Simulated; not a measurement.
# B4Lu2, PBE: a self-consistent calculation at fixed positions

Program: an electronic-structure code (development build), plane waves with its own PAW datasets. The cell is strained, with displaced atoms. It was generated, and needn't be a real material.

## Input

Lengths are in Å, energies in eV and positions fractional. Keys for the starting density, mixing and convergence are left out.

```yaml
crystal:
  lattice:
    - [4.835193, 2.792633, 0.001911]
    - [-1.610739, 2.790915, 0.000236]
    - [0.000956, 0.000864, 3.674247]
  atoms:
    - { symbol: B, position: [0.175664, 0.483952, 0.577748] }
    - { symbol: B, position: [0.661527, 0.011044, 0.542373] }
    - { symbol: B, position: [0.329132, 0.06422, 0.458621] }
    - { symbol: B, position: [0.865743, 0.518234, 0.521894] }
    - { symbol: Lu, position: [0.013932, 0.974497, 0.045681] }
    - { symbol: Lu, position: [0.49715, 0.475038, 0.942932] }
kpoints:
  mp_grid: { grid: [3, 6, 5], shift: [0.0, 0.5, 0.5] }
magnetization:
  spin_polarized: false
scf:
  occupations: { method: fermi_dirac }
  lower_state_search: "off"
hamiltonian:
  pseudopotentials: { kind: paw }
  xc: pbe
basis:
  ecutwfc: 420
```

## Result

- Free energy: -30090.6298 eV per cell, -5015.1050 eV per atom (its zero depends on the PAW datasets)
- Energy extrapolated to zero smearing: -30090.5928 eV per cell
- Valence electrons: 62
- k-points at the start of the run: 45
- Spin: not polarised

Electrons near each atom are the smooth valence density's integral over a sphere (radii in Å: B 1.15, Lu 1.40). The spheres may overlap, only waves up to 11 Å⁻¹ are summed, and the values aren't ionic charges.

| Atom | Electrons |
|---|---|
| B 1 | 3.33 |
| B 2 | 2.99 |
| B 3 | 3.20 |
| B 4 | 3.05 |
| Lu 5 | 23.31 |
| Lu 6 | 23.40 |

Long-wave Fourier components of the smooth valence density, as the integral over the cell of the density times exp(-iG·r), in electrons:

| h k l | d, Å | Re | Im |
|---|---|---|---|
| 1 0 0 | 5.584 | 0.18 | -2.77 |
| 0 0 1 | 3.674 | 29.4 | 2.48 |
| 0 1 0 | 3.222 | -0.14 | -0.70 |
| 1 0 1 | 3.070 | -0.34 | -12.3 |
| 1 0 -1 | 3.068 | 0.72 | 9.06 |
| 2 0 0 | 2.792 | 30.5 | -2.11 |
| 1 1 0 | 2.791 | 29.4 | 4.67 |
| 1 -1 0 | 2.791 | 30.2 | -6.43 |
| 0 1 1 | 2.423 | 1.82 | -9.38 |
| 0 1 -1 | 2.422 | -1.09 | 10.5 |
| 2 0 1 | 2.224 | 26.9 | -1.23 |
| 1 1 1 | 2.223 | 26.7 | 3.58 |
| 1 -1 1 | 2.223 | 25.9 | -4.22 |
| 2 0 -1 | 2.222 | 27.5 | -2.79 |

This state isn't known to be the ground state.
